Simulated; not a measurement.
# FeSi2, r2SCANh: a self-consistent calculation at fixed positions

Program: an electronic-structure code (development build), plane waves with its own PAW datasets. The cell matches entry 9014640 of the Crystallography Open Database, at 1.043 times its volume per atom.

## Input

Lengths are in Å, energies in eV and positions fractional. Keys for the starting density, mixing and convergence are left out.

```yaml
crystal:
  lattice:
    - [2.72826212, 0.0, 0.0]
    - [0.0, 2.72826212, 0.0]
    - [0.0, 0.0, 5.15225709]
  atoms:
    - { symbol: Fe, position: [0.0, 0.0, 0.0], spin: 4.0 }
    - { symbol: Si, position: [0.5, 0.5, 0.25] }
    - { symbol: Si, position: [0.5, 0.5, 0.75] }
kpoints:
  mp_grid: { grid: [7, 7, 4], shift: [0, 0, 0] }
magnetization:
  spin_polarized: true
scf:
  occupations: { method: fermi_dirac, width: 0.0156 }
hamiltonian:
  pseudopotentials: { kind: paw }
  xc: r2scanh
basis:
  ecutwfc: 500
```

## Result

- Free energy: -5762.8900 eV per cell, -1920.9633 eV per atom (its zero depends on the PAW datasets)
- Energy extrapolated to zero smearing: -5762.8899 eV per cell
- Valence electrons: 24
- k-points at the start of the run: 30
- Spin: collinear
- Total spin moment of the cell: about 0.3 μB

Electrons near each atom are the smooth valence density's integral over a sphere (radii in Å: Fe 1.40, Si 1.40). The spheres may overlap, only waves up to 11 Å⁻¹ are summed, and the values aren't ionic charges. The spin moments are the program's own, from other spheres that don't overlap.

| Atom | Electrons | Spin moment, μB |
|---|---|---|
| Fe 1 | 16.90 | 0.40 |
| Si 2 | 3.81 | -0.02 |
| Si 3 | 3.81 | -0.02 |

Long-wave Fourier components of the smooth valence density, as its integral over the cell times exp(-iG·r), in electrons:

| h k l | d, Å | Re | Im |
|---|---|---|---|
| 0 0 1 | 5.152 | 14.2 | 0.00 |
| 0 1 0 | 2.728 | 9.39 | 0.00 |
| 1 0 0 | 2.728 | 9.40 | 0.00 |
| 0 0 2 | 2.576 | 9.29 | 0.00 |
| 0 1 1 | 2.411 | 9.94 | 0.00 |
| 0 1 -1 | 2.411 | 9.94 | 0.00 |
| 1 0 1 | 2.411 | 9.97 | 0.00 |
| 1 0 -1 | 2.411 | 9.97 | 0.00 |
| 1 1 0 | 1.929 | 8.08 | 0.00 |
| 1 -1 0 | 1.929 | 8.08 | 0.00 |
| 0 1 2 | 1.873 | 7.52 | 0.00 |
| 0 1 -2 | 1.873 | 7.52 | 0.00 |
| 1 0 2 | 1.873 | 7.55 | 0.00 |
| 1 0 -2 | 1.873 | 7.55 | 0.00 |

This state isn't known to be the ground state.
